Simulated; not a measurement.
# Mg2Al2F10, PBE: a self-consistent calculation at fixed positions

Program: an electronic-structure code (development build), plane waves with its own PAW datasets. The cell is strained, with displaced atoms. It was generated, and needn't be a real material.

## Input

Lengths are in Å, energies in eV and positions fractional. Keys for the starting density, mixing and convergence are left out.

```yaml
crystal:
  lattice:
    - [0.021265, -0.068927, 7.259686]
    - [3.694693, -3.084769, 1.855607]
    - [3.77808, 3.149287, 1.796047]
  atoms:
    - { symbol: Mg, position: [0.994926, 0.994209, 0.966092] }
    - { symbol: Mg, position: [0.504017, 0.99416, 0.977603] }
    - { symbol: Al, position: [0.25773, 0.495987, 0.473252] }
    - { symbol: Al, position: [0.729261, 0.525264, 0.512359] }
    - { symbol: F, position: [0.122931, 0.742795, 0.746502] }
    - { symbol: F, position: [0.617809, 0.719691, 0.745449] }
    - { symbol: F, position: [0.360572, 0.310765, 0.245718] }
    - { symbol: F, position: [0.912288, 0.248074, 0.262875] }
    - { symbol: F, position: [0.052515, 0.512715, 0.462844] }
    - { symbol: F, position: [0.528026, 0.4695, 0.538749] }
    - { symbol: F, position: [0.268399, 0.798318, 0.203633] }
    - { symbol: F, position: [0.762904, 0.780693, 0.157347] }
    - { symbol: F, position: [0.237563, 0.240107, 0.796861] }
    - { symbol: F, position: [0.747979, 0.204611, 0.862945] }
kpoints:
  mp_grid: { grid: [3, 4, 4], shift: [0.0, 0.5, 0.5] }
magnetization:
  spin_polarized: false
scf:
  occupations: { method: fermi_dirac }
  lower_state_search: "off"
hamiltonian:
  pseudopotentials: { kind: paw }
  xc: pbe
basis:
  ecutwfc: 420
```

## Result

- Free energy: -13022.2189 eV per cell, -930.1585 eV per atom (its zero depends on the PAW datasets)
- Energy extrapolated to zero smearing: -13022.2189 eV per cell
- Valence electrons: 96
- k-points at the start of the run: 24
- Spin: not polarised

Electrons near each atom are the smooth valence density's integral over a sphere (radii in Å: Mg 1.40, Al 1.40, F 0.96). The spheres may overlap, only waves up to 11 Å⁻¹ are summed, and the values aren't ionic charges.

| Atom | Electrons |
|---|---|
| Mg 1 | 9.81 |
| Mg 2 | 9.17 |
| Al 3 | 6.90 |
| Al 4 | 5.13 |
| F 5 | 6.80 |
| F 6 | 6.86 |
| F 7 | 6.87 |
| F 8 | 6.72 |
| F 9 | 6.90 |
| F 10 | 6.88 |
| F 11 | 6.78 |
| F 12 | 6.75 |
| F 13 | 6.77 |
| F 14 | 6.76 |

Long-wave Fourier components of the smooth valence density, as its integral over the cell times exp(-iG·r), in electrons:

| h k l | d, Å | Re | Im |
|---|---|---|---|
| 1 0 0 | 6.511 | 1.08 | -2.39 |
| 0 0 1 | 4.847 | 12.0 | 2.28 |
| 0 1 0 | 4.721 | 2.67 | 0.17 |
| 1 1 0 | 4.525 | 1.36 | 2.82 |
| 1 0 1 | 4.500 | -2.06 | 1.92 |
| 1 1 1 | 4.115 | -0.53 | 1.76 |
| 0 1 1 | 3.730 | 27.5 | 3.00 |
| 1 0 -1 | 3.472 | 1.65 | 7.48 |
| 1 -1 0 | 3.369 | 3.25 | 3.77 |
| 2 1 1 | 3.272 | -5.24 | 1.28 |
| 2 0 0 | 3.256 | 2.83 | -5.07 |
| 2 1 0 | 3.163 | 19.5 | 4.67 |
| 0 1 -1 | 3.116 | 30.5 | -1.78 |
| 2 0 1 | 3.110 | 19.7 | 8.36 |

This state isn't known to be the ground state.
